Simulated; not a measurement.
# Cu4Ag4Se4, r2SCAN: a self-consistent calculation at fixed positions

Program: an electronic-structure code (development build), plane waves with its own PAW datasets. The cell is strained, with displaced atoms. It was generated, and needn't be a real material.

## Input

Lengths are in Å, energies in eV and positions fractional. Keys for the starting density, mixing and convergence are left out.

```yaml
crystal:
  lattice:
    - [3.968749, 3.930429, 0.036239]
    - [-4.063011, 4.025502, 0.076505]
    - [-0.030948, 0.087397, 6.371067]
  atoms:
    - { symbol: Cu, position: [0.498255, 0.252448, 0.102775] }
    - { symbol: Cu, position: [0.001321, 0.759658, 0.086499] }
    - { symbol: Cu, position: [0.003303, 0.244231, 0.88914] }
    - { symbol: Cu, position: [0.510201, 0.749059, 0.894282] }
    - { symbol: Ag, position: [0.239107, 0.012922, 0.437492] }
    - { symbol: Ag, position: [0.761562, 0.514953, 0.44865] }
    - { symbol: Ag, position: [0.754072, 0.977776, 0.546066] }
    - { symbol: Ag, position: [0.258576, 0.519363, 0.542858] }
    - { symbol: Se, position: [0.255338, 0.997563, 0.882081] }
    - { symbol: Se, position: [0.752888, 0.504523, 0.86928] }
    - { symbol: Se, position: [0.738092, 0.001601, 0.122872] }
    - { symbol: Se, position: [0.238522, 0.502504, 0.125593] }
kpoints:
  mp_grid: { grid: [3, 3, 3], shift: [0.5, 0.5, 0.0] }
magnetization:
  spin_polarized: false
scf:
  occupations: { method: fermi_dirac }
  lower_state_search: "off"
hamiltonian:
  pseudopotentials: { kind: paw }
  xc: r2scan
basis:
  ecutwfc: 500
```

## Result

- Free energy: -78844.8444 eV per cell, -6570.4037 eV per atom (its zero depends on the PAW datasets)
- Energy extrapolated to zero smearing: -78844.7814 eV per cell
- Valence electrons: 216
- k-points at the start of the run: 14
- Spin: not polarised

Electrons near each atom are the smooth valence density's integral over a sphere (radii in Å: Cu 1.40, Ag 1.40, Se 1.40). The spheres may overlap, only waves up to 11 Å⁻¹ are summed, and the values aren't ionic charges.

| Atom | Electrons |
|---|---|
| Cu 1 | 19.59 |
| Cu 2 | 19.63 |
| Cu 3 | 19.48 |
| Cu 4 | 19.68 |
| Ag 5 | 17.92 |
| Ag 6 | 17.98 |
| Ag 7 | 17.98 |
| Ag 8 | 17.95 |
| Se 9 | 15.94 |
| Se 10 | 15.94 |
| Se 11 | 15.94 |
| Se 12 | 15.86 |

Long-wave Fourier components of the smooth valence density, as the integral over the cell of the density times exp(-iG·r), in electrons:

| h k l | d, Å | Re | Im |
|---|---|---|---|
| 0 0 1 | 6.369 | 32.9 | -0.09 |
| 0 1 0 | 5.718 | 1.31 | 5.27 |
| 1 0 0 | 5.585 | 1.66 | 0.42 |
| 0 1 1 | 4.312 | -0.07 | -3.73 |
| 1 0 1 | 4.226 | -3.99 | 0.29 |
| 0 1 -1 | 4.200 | 4.85 | -1.00 |
| 1 0 -1 | 4.173 | 1.65 | -1.43 |
| 1 -1 0 | 4.015 | 4.65 | -0.19 |
| 1 1 0 | 3.976 | -3.60 | -0.18 |
| 1 1 1 | 3.416 | 53.0 | 1.40 |
| 1 -1 -1 | 3.411 | 17.6 | -3.45 |
| 1 -1 1 | 3.382 | -23.0 | -0.98 |
| 1 1 -1 | 3.332 | -51.6 | 0.51 |
| 0 0 2 | 3.184 | 59.8 | 4.82 |

This state isn't known to be the ground state.
